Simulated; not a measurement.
# Mg12Mo, BLYP: a self-consistent calculation at fixed positions

Program: an electronic-structure code (development build), plane waves with its own PAW datasets. The cell is a known structure type with other elements put in, then strained and with its atoms displaced. It was generated, and needn't be a real material.

## Input

Lengths are in Å, energies in eV and positions fractional. Keys for the starting density, mixing and convergence are left out.

```yaml
crystal:
  lattice:
    - [0.039676, -0.008523, 4.841741]
    - [4.353245, -4.395383, 2.464291]
    - [4.322711, 4.404525, -2.392807]
  atoms:
    - { symbol: Mg, position: [0.003361, 0.348696, 0.352081] }
    - { symbol: Mg, position: [0.378951, 0.620146, 0.354337] }
    - { symbol: Mg, position: [0.010649, 0.627416, 0.639825] }
    - { symbol: Mg, position: [0.639488, 0.348341, 0.620891] }
    - { symbol: Mg, position: [0.495009, 0.004124, 0.49773] }
    - { symbol: Mg, position: [0.509877, 0.491961, 0.974659] }
    - { symbol: Mg, position: [0.016631, 0.984128, 0.519197] }
    - { symbol: Mg, position: [0.983961, 0.50855, 0.014684] }
    - { symbol: Mg, position: [0.499861, 0.796237, 0.758995] }
    - { symbol: Mg, position: [0.280505, 0.233238, 0.773731] }
    - { symbol: Mg, position: [0.496086, 0.244814, 0.219156] }
    - { symbol: Mg, position: [0.691531, 0.787435, 0.203651] }
    - { symbol: Mo, position: [0.97771, 0.02331, 0.994363] }
kpoints:
  mp_grid: { grid: [4, 3, 3], shift: [0.0, 0.5, 0.5] }
magnetization:
  spin_polarized: false
scf:
  occupations: { method: fermi_dirac, width: 0.0676 }
  lower_state_search: "off"
hamiltonian:
  pseudopotentials: { kind: paw }
  xc: blyp
basis:
  ecutwfc: 420
```

## Result

- Free energy: -28074.3038 eV per cell, -2159.5618 eV per atom (its zero depends on the PAW datasets)
- Energy extrapolated to zero smearing: -28074.2526 eV per cell
- Valence electrons: 134
- k-points at the start of the run: 19
- Spin: not polarised

Electrons near each atom are the smooth valence density's integral over a sphere (radii in Å: Mg 1.40, Mo 1.40). The spheres may overlap, only waves up to 11 Å⁻¹ are summed, and the values aren't ionic charges.

| Atom | Electrons |
|---|---|
| Mg 1 | 9.55 |
| Mg 2 | 9.53 |
| Mg 3 | 9.49 |
| Mg 4 | 9.57 |
| Mg 5 | 9.73 |
| Mg 6 | 9.73 |
| Mg 7 | 9.67 |
| Mg 8 | 9.71 |
| Mg 9 | 9.59 |
| Mg 10 | 9.63 |
| Mg 11 | 9.61 |
| Mg 12 | 9.48 |
| Mo 13 | 12.42 |

Long-wave Fourier components of the smooth valence density, as its integral over the cell times exp(-iG·r), in electrons:

| h k l | d, Å | Re | Im |
|---|---|---|---|
| 0 0 1 | 6.181 | -5.02 | 1.20 |
| 0 1 0 | 6.168 | -5.46 | -3.72 |
| 0 1 -1 | 4.396 | -7.01 | -3.24 |
| 0 1 1 | 4.338 | -8.95 | 2.23 |
| 1 1 0 | 4.257 | -2.66 | -0.32 |
| 1 1 -1 | 4.247 | -1.78 | -0.40 |
| 1 0 0 | 4.234 | -5.66 | 0.98 |
| 1 0 -1 | 4.198 | -2.15 | 2.81 |
| 0 0 2 | 3.091 | 4.51 | -4.21 |
| 0 2 0 | 3.084 | 5.06 | 3.20 |
| 1 2 -1 | 3.061 | 7.39 | -3.35 |
| 1 2 0 | 3.055 | 8.27 | -5.59 |
| 1 0 1 | 3.055 | 8.68 | 4.70 |
| 1 1 1 | 3.054 | 3.75 | 0.20 |

This state isn't known to be the ground state.
